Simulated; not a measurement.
# MgZnAg2, r2SCAN: a self-consistent calculation at fixed positions

Program: an electronic-structure code (development build), plane waves with its own PAW datasets. The cell is a known structure type with other elements put in, at an estimated volume, with no exact symmetry. It was generated, and needn't be a real material.

## Input

Lengths are in Å, energies in eV and positions fractional. Keys for the starting density, mixing and convergence are left out.

```yaml
crystal:
  lattice:
    - [-0.01076029, 3.29790318, 3.26633108]
    - [3.34854653, -0.04461163, 3.30018242]
    - [3.30609567, 3.28930366, -0.00216077]
  atoms:
    - { symbol: Mg, position: [0.035398, 0.953389, 0.945563] }
    - { symbol: Zn, position: [0.593362, 0.475989, 0.449655] }
    - { symbol: Ag, position: [0.223488, 0.22796, 0.267947] }
    - { symbol: Ag, position: [0.752798, 0.825256, 0.706351] }
kpoints:
  mp_grid: { grid: [5, 5, 5], shift: [0.0, 0.5, 0.5] }
magnetization:
  spin_polarized: false
scf:
  occupations: { method: fermi_dirac }
  lower_state_search: "off"
hamiltonian:
  pseudopotentials: { kind: paw }
  xc: r2scan
basis:
  ecutwfc: 500
```

## Result

- Free energy: -20459.7250 eV per cell, -5114.9312 eV per atom (its zero depends on the PAW datasets)
- Energy extrapolated to zero smearing: -20459.7079 eV per cell
- Valence electrons: 60
- k-points at the start of the run: 63
- Spin: not polarised

Electrons near each atom are the smooth valence density's integral over a sphere (radii in Å: Mg 1.40, Zn 1.40, Ag 1.40). The spheres may overlap, only waves up to 11 Å⁻¹ are summed, and the values aren't ionic charges.

| Atom | Electrons |
|---|---|
| Mg 1 | 9.05 |
| Zn 2 | 11.27 |
| Ag 3 | 18.16 |
| Ag 4 | 18.15 |

Long-wave Fourier components of the smooth valence density, as its integral over the cell times exp(-iG·r), in electrons:

| h k l | d, Å | Re | Im |
|---|---|---|---|
| 0 1 0 | 3.869 | 6.83 | -0.63 |
| 1 0 0 | 3.817 | 2.42 | 3.73 |
| 0 0 1 | 3.804 | -7.26 | -0.77 |
| 1 1 1 | 3.801 | -8.19 | 4.35 |
| 0 1 1 | 3.332 | -12.9 | 10.8 |
| 1 0 1 | 3.315 | -10.7 | -5.67 |
| 1 1 0 | 3.284 | -9.31 | -0.94 |
| 1 -1 0 | 2.369 | 30.2 | -3.19 |
| 1 2 1 | 2.350 | 29.4 | 1.15 |
| 0 1 -1 | 2.346 | 30.5 | -5.85 |
| 1 1 2 | 2.332 | 31.6 | 7.04 |
| 1 0 -1 | 2.328 | 28.9 | -9.07 |
| 2 1 1 | 2.321 | 30.6 | -2.26 |
| 0 2 1 | 2.022 | -8.41 | 2.67 |

This state isn't known to be the ground state.
